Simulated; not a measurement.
# IrFe2Na3O6, PBE with spin-orbit coupling: a self-consistent calculation at fixed positions

Program: an electronic-structure code (development build), plane waves with its own PAW datasets. The cell is a known structure type with other elements put in, then strained and with its atoms displaced. It was generated, and needn't be a real material.

## Input

Lengths are in Å, energies in eV and positions fractional. Keys for the starting density, mixing and convergence are left out.

```yaml
crystal:
  lattice:
    - [2.695766, 4.700296, -0.032078]
    - [2.711332, -4.709306, 0.042803]
    - [1.843248, 0.037843, -5.000271]
  atoms:
    - { symbol: Ir, position: [0.011739, 0.006549, 0.984192] }
    - { symbol: Fe, position: [0.664718, 0.322837, 0.024942] }
    - { symbol: Fe, position: [0.324043, 0.691503, 0.987472] }
    - { symbol: Na, position: [0.511135, 0.506644, 0.505152] }
    - { symbol: Na, position: [0.852217, 0.161369, 0.506912] }
    - { symbol: Na, position: [0.164147, 0.838382, 0.493732] }
    - { symbol: O, position: [0.62548, 0.891727, 0.233419] }
    - { symbol: O, position: [0.067324, 0.360736, 0.78281] }
    - { symbol: O, position: [0.374576, 0.074499, 0.781837] }
    - { symbol: O, position: [0.934713, 0.613255, 0.236508] }
    - { symbol: O, position: [0.760152, 0.803984, 0.806571] }
    - { symbol: O, position: [0.226305, 0.230119, 0.20079] }
kpoints:
  mp_grid: { grid: [4, 4, 4], shift: [0.5, 0.5, 0.5] }
magnetization:
  noncollinear: true
  spin_orbit: true
scf:
  occupations: { method: gaussian, width: 0.0476 }
hamiltonian:
  pseudopotentials: { kind: paw_fr }
  xc: pbe
basis:
  ecutwfc: 420
```

## Result

- Free energy: -28787.4104 eV per cell, -2398.9509 eV per atom (its zero depends on the PAW datasets)
- Energy extrapolated to zero smearing: -28787.4041 eV per cell
- Valence electrons: 112
- k-points at the start of the run: 32
- Spin: spinor wavefunctions, with every site's spin moment under 0.01 μB

Electrons near each atom are the smooth valence density's integral over a sphere (radii in Å: Ir 1.40, Fe 1.40, Na 1.40, O 0.95). The spheres may overlap, only waves up to 11 Å⁻¹ are summed, and the values aren't ionic charges.

| Atom | Electrons |
|---|---|
| Ir 1 | 17.24 |
| Fe 2 | 15.34 |
| Fe 3 | 15.60 |
| Na 4 | 8.76 |
| Na 5 | 8.83 |
| Na 6 | 8.65 |
| O 7 | 5.66 |
| O 8 | 5.72 |
| O 9 | 5.74 |
| O 10 | 5.65 |
| O 11 | 5.79 |
| O 12 | 5.71 |

Long-wave Fourier components of the smooth valence density, as its integral over the cell times exp(-iG·r), in electrons:

| h k l | d, Å | Re | Im |
|---|---|---|---|
| 0 0 1 | 5.003 | 24.3 | 0.22 |
| 1 -1 0 | 4.704 | 2.52 | 0.53 |
| 0 1 0 | 4.484 | 6.43 | 0.34 |
| 1 0 0 | 4.452 | 4.17 | -1.29 |
| 1 0 1 | 3.996 | 3.33 | -0.79 |
| 0 1 1 | 3.976 | 3.51 | 2.91 |
| 1 -1 1 | 3.455 | -6.34 | 0.40 |
| 1 -1 -1 | 3.400 | 0.67 | -2.23 |
| 0 1 -1 | 2.935 | 0.24 | -3.68 |
| 1 0 -1 | 2.909 | -4.76 | -2.44 |
| 1 -2 0 | 2.679 | 12.5 | 3.92 |
| 1 1 1 | 2.664 | 8.29 | 0.92 |
| 2 -1 0 | 2.658 | 6.52 | 3.79 |
| 2 -1 1 | 2.562 | 24.1 | 0.43 |

A later search on this cell and these settings reached a state 200 meV per atom lower, so the state above isn't the ground state.
